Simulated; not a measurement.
# Sc4Zn8, r2SCAN: a self-consistent calculation at fixed positions

Program: an electronic-structure code (development build), plane waves with its own PAW datasets. The cell is a slab in vacuum. It was generated, and needn't be a real material.

## Input

Lengths are in Å, energies in eV and positions fractional. Keys for the starting density, mixing and convergence are left out.

```yaml
crystal:
  lattice:
    - [5.30247, 0.0, 0.0]
    - [0.080088, -5.257048, 0.0]
    - [0.0, 0.0, 19.567555]
  atoms:
    - { symbol: Sc, position: [0.818713, 0.192362, 0.072772] }
    - { symbol: Sc, position: [0.315311, 0.684023, 0.259251] }
    - { symbol: Sc, position: [0.807401, 0.679448, 0.161627] }
    - { symbol: Sc, position: [0.33869, 0.171606, 0.353373] }
    - { symbol: Zn, position: [0.32449, 0.926442, 0.120146] }
    - { symbol: Zn, position: [0.821032, 0.436759, 0.301827] }
    - { symbol: Zn, position: [0.060903, 0.67652, 0.025602] }
    - { symbol: Zn, position: [0.557625, 0.159864, 0.204893] }
    - { symbol: Zn, position: [0.327985, 0.453566, 0.118194] }
    - { symbol: Zn, position: [0.814794, 0.941564, 0.296371] }
    - { symbol: Zn, position: [0.569048, 0.681548, 0.027177] }
    - { symbol: Zn, position: [0.061287, 0.199018, 0.205415] }
kpoints:
  mp_grid: { grid: [4, 4, 1], shift: [0.5, 0.5, 0.0] }
magnetization:
  spin_polarized: false
scf:
  occupations: { method: gaussian, width: 0.1705 }
  lower_state_search: "off"
hamiltonian:
  pseudopotentials: { kind: paw }
  xc: r2scan
basis:
  ecutwfc: 500
```

## Result

- Free energy: -35166.6405 eV per cell, -2930.5534 eV per atom (its zero depends on the PAW datasets)
- Energy extrapolated to zero smearing: -35166.5545 eV per cell
- Valence electrons: 140
- k-points at the start of the run: 8
- Spin: not polarised

Electrons near each atom are the smooth valence density's integral over a sphere (radii in Å: Sc 1.40, Zn 1.40). The spheres may overlap, only waves up to 11 Å⁻¹ are summed, and the values aren't ionic charges.

| Atom | Electrons |
|---|---|
| Sc 1 | 9.38 |
| Sc 2 | 9.43 |
| Sc 3 | 9.50 |
| Sc 4 | 9.29 |
| Zn 5 | 11.48 |
| Zn 6 | 11.23 |
| Zn 7 | 11.18 |
| Zn 8 | 11.50 |
| Zn 9 | 11.50 |
| Zn 10 | 11.33 |
| Zn 11 | 11.22 |
| Zn 12 | 11.47 |

Long-wave Fourier components of the smooth valence density, as its integral over the cell times exp(-iG·r), in electrons:

| h k l | d, Å | Re | Im |
|---|---|---|---|
| 0 0 1 | 19.568 | 48.5 | -98.9 |
| 0 0 2 | 9.784 | -26.2 | -35.8 |
| 0 0 3 | 6.522 | 9.53 | -4.07 |
| 1 0 0 | 5.302 | -2.17 | 1.61 |
| 0 1 0 | 5.257 | -0.84 | 1.76 |
| 1 0 1 | 5.117 | 0.30 | -1.55 |
| 1 0 -1 | 5.117 | -3.89 | -4.20 |
| 0 1 1 | 5.077 | -17.0 | 10.8 |
| 0 1 -1 | 5.077 | 0.85 | 20.4 |
| 0 0 4 | 4.892 | 4.96 | -24.6 |
| 1 0 2 | 4.661 | -9.90 | -0.62 |
| 1 0 -2 | 4.661 | 6.12 | -9.59 |
| 0 1 2 | 4.631 | -5.98 | 21.9 |
| 0 1 -2 | 4.631 | -15.6 | 16.8 |

This state isn't known to be the ground state.
